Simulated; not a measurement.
# Te10Hf2, r2SCAN: a self-consistent calculation at fixed positions

Program: an electronic-structure code (development build), plane waves with its own PAW datasets. The cell is strained, with displaced atoms. It was generated, and needn't be a real material.

## Input

Lengths are in Å, energies in eV and positions fractional. Keys for the starting density, mixing and convergence are left out.

```yaml
crystal:
  lattice:
    - [4.038621, 0.017177, -0.037415]
    - [1.987994, -7.414279, -0.012392]
    - [0.129258, 0.011967, -13.744412]
  atoms:
    - { symbol: Te, position: [0.664174, 0.66486, 0.739439] }
    - { symbol: Te, position: [0.342635, 0.339405, 0.252625] }
    - { symbol: Te, position: [0.236241, 0.58574, 0.560802] }
    - { symbol: Te, position: [0.841454, 0.416319, 0.062986] }
    - { symbol: Te, position: [0.777874, 0.417769, 0.43407] }
    - { symbol: Te, position: [0.220389, 0.563549, 0.94786] }
    - { symbol: Hf, position: [0.358662, 0.33703, 0.75954] }
    - { symbol: Hf, position: [0.719356, 0.601559, 0.252139] }
    - { symbol: Te, position: [0.916502, 0.153684, 0.866774] }
    - { symbol: Te, position: [0.060302, 0.838833, 0.351516] }
    - { symbol: Te, position: [0.060527, 0.861474, 0.140692] }
    - { symbol: Te, position: [0.916111, 0.139184, 0.661651] }
kpoints:
  mp_grid: { grid: [5, 3, 2], shift: [0.5, 0.5, 0.5] }
magnetization:
  spin_polarized: false
scf:
  occupations: { method: fermi_dirac }
  lower_state_search: "off"
hamiltonian:
  pseudopotentials: { kind: paw }
  xc: r2scan
basis:
  ecutwfc: 500
```

## Result

- Free energy: -101419.1062 eV per cell, -8451.5922 eV per atom (its zero depends on the PAW datasets)
- Energy extrapolated to zero smearing: -101419.0925 eV per cell
- Valence electrons: 212
- k-points at the start of the run: 15
- Spin: not polarised

Electrons near each atom are the smooth valence density's integral over a sphere (radii in Å: Te 1.40, Hf 1.40). The spheres may overlap, only waves up to 11 Å⁻¹ are summed, and the values aren't ionic charges.

| Atom | Electrons |
|---|---|
| Te 1 | 14.05 |
| Te 2 | 14.20 |
| Te 3 | 14.00 |
| Te 4 | 14.13 |
| Te 5 | 14.09 |
| Te 6 | 14.11 |
| Hf 7 | 23.88 |
| Hf 8 | 23.91 |
| Te 9 | 14.16 |
| Te 10 | 14.08 |
| Te 11 | 14.03 |
| Te 12 | 14.18 |

Long-wave Fourier components of the smooth valence density, as the integral over the cell of the density times exp(-iG·r), in electrons:

| h k l | d, Å | Re | Im |
|---|---|---|---|
| 0 0 1 | 13.743 | 3.10 | -1.30 |
| 0 1 0 | 7.423 | -62.9 | -6.92 |
| 0 0 2 | 6.871 | -49.2 | 2.32 |
| 0 1 -1 | 6.535 | -34.7 | -14.4 |
| 0 1 1 | 6.527 | 36.6 | 2.54 |
| 0 1 -2 | 5.046 | -4.54 | 8.59 |
| 0 1 2 | 5.038 | 7.91 | 2.85 |
| 0 0 3 | 4.581 | 5.52 | -2.64 |
| 1 0 0 | 3.905 | 23.4 | 5.65 |
| 0 1 -3 | 3.901 | 14.0 | 11.4 |
| 0 1 3 | 3.896 | -16.6 | -1.30 |
| 1 1 0 | 3.888 | 25.1 | 3.75 |
| 1 0 1 | 3.775 | 22.3 | -13.8 |
| 1 1 1 | 3.759 | -19.8 | 4.58 |

This state isn't known to be the ground state.
